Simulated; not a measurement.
# Ag2Se4In2, PBE: a self-consistent calculation at fixed positions

Program: an electronic-structure code (development build), plane waves with its own PAW datasets. The cell is disordered. It was generated, and needn't be a real material.

## Input

Lengths are in Å, energies in eV and positions fractional. Keys for the starting density, mixing and convergence are left out.

```yaml
crystal:
  lattice:
    - [6.815881, -1.026415, 0.83822]
    - [0.227921, 6.924445, 1.129642]
    - [0.950044, -0.68288, 5.153947]
  atoms:
    - { symbol: Ag, position: [0.055706, 0.132975, 0.826797] }
    - { symbol: Ag, position: [0.44699, 0.471666, 0.547525] }
    - { symbol: Se, position: [0.702699, 0.1285, 0.383688] }
    - { symbol: Se, position: [0.095755, 0.374212, 0.29874] }
    - { symbol: Se, position: [0.325041, 0.869516, 0.432394] }
    - { symbol: Se, position: [0.453805, 0.176228, 0.002293] }
    - { symbol: In, position: [0.806934, 0.511019, 0.837486] }
    - { symbol: In, position: [0.932685, 0.76872, 0.273473] }
kpoints:
  mp_grid: { grid: [3, 3, 4], shift: [0.0, 0.0, 0.0] }
magnetization:
  spin_polarized: false
scf:
  occupations: { method: fermi_dirac }
  lower_state_search: "off"
hamiltonian:
  pseudopotentials: { kind: paw }
  xc: pbe
basis:
  ecutwfc: 420
```

## Result

- Free energy: -48251.0298 eV per cell, -6031.3787 eV per atom (its zero depends on the PAW datasets)
- Energy extrapolated to zero smearing: -48250.9541 eV per cell
- Valence electrons: 128
- k-points at the start of the run: 19
- Spin: not polarised

Electrons near each atom are the smooth valence density's integral over a sphere (radii in Å: Ag 1.40, Se 1.40, In 1.40). The spheres may overlap, only waves up to 11 Å⁻¹ are summed, and the values aren't ionic charges.

| Atom | Electrons |
|---|---|
| Ag 1 | 17.79 |
| Ag 2 | 17.79 |
| Se 3 | 14.65 |
| Se 4 | 14.71 |
| Se 5 | 14.70 |
| Se 6 | 14.65 |
| In 7 | 11.26 |
| In 8 | 11.25 |

Long-wave Fourier components of the smooth valence density, as the integral over the cell of the density times exp(-iG·r), in electrons:

| h k l | d, Å | Re | Im |
|---|---|---|---|
| 0 1 0 | 6.972 | 0.93 | -27.3 |
| 1 0 0 | 6.553 | 1.25 | -7.91 |
| 1 -1 0 | 5.064 | 2.44 | -6.34 |
| 0 0 1 | 5.007 | -17.2 | -10.3 |
| 1 0 1 | 4.780 | 12.8 | 4.04 |
| 1 1 0 | 4.530 | 1.41 | -0.20 |
| 0 1 1 | 4.206 | 16.1 | -19.6 |
| 1 -1 1 | 3.971 | 14.8 | 4.07 |
| 0 1 -1 | 3.941 | -0.41 | -8.49 |
| 1 1 1 | 3.914 | 1.36 | 7.77 |
| 0 2 0 | 3.486 | 3.24 | -5.75 |
| 1 0 -1 | 3.480 | 13.1 | 7.68 |
| 2 0 0 | 3.276 | 17.5 | 9.46 |
| 2 0 1 | 3.257 | 8.34 | 2.55 |

This state isn't known to be the ground state.
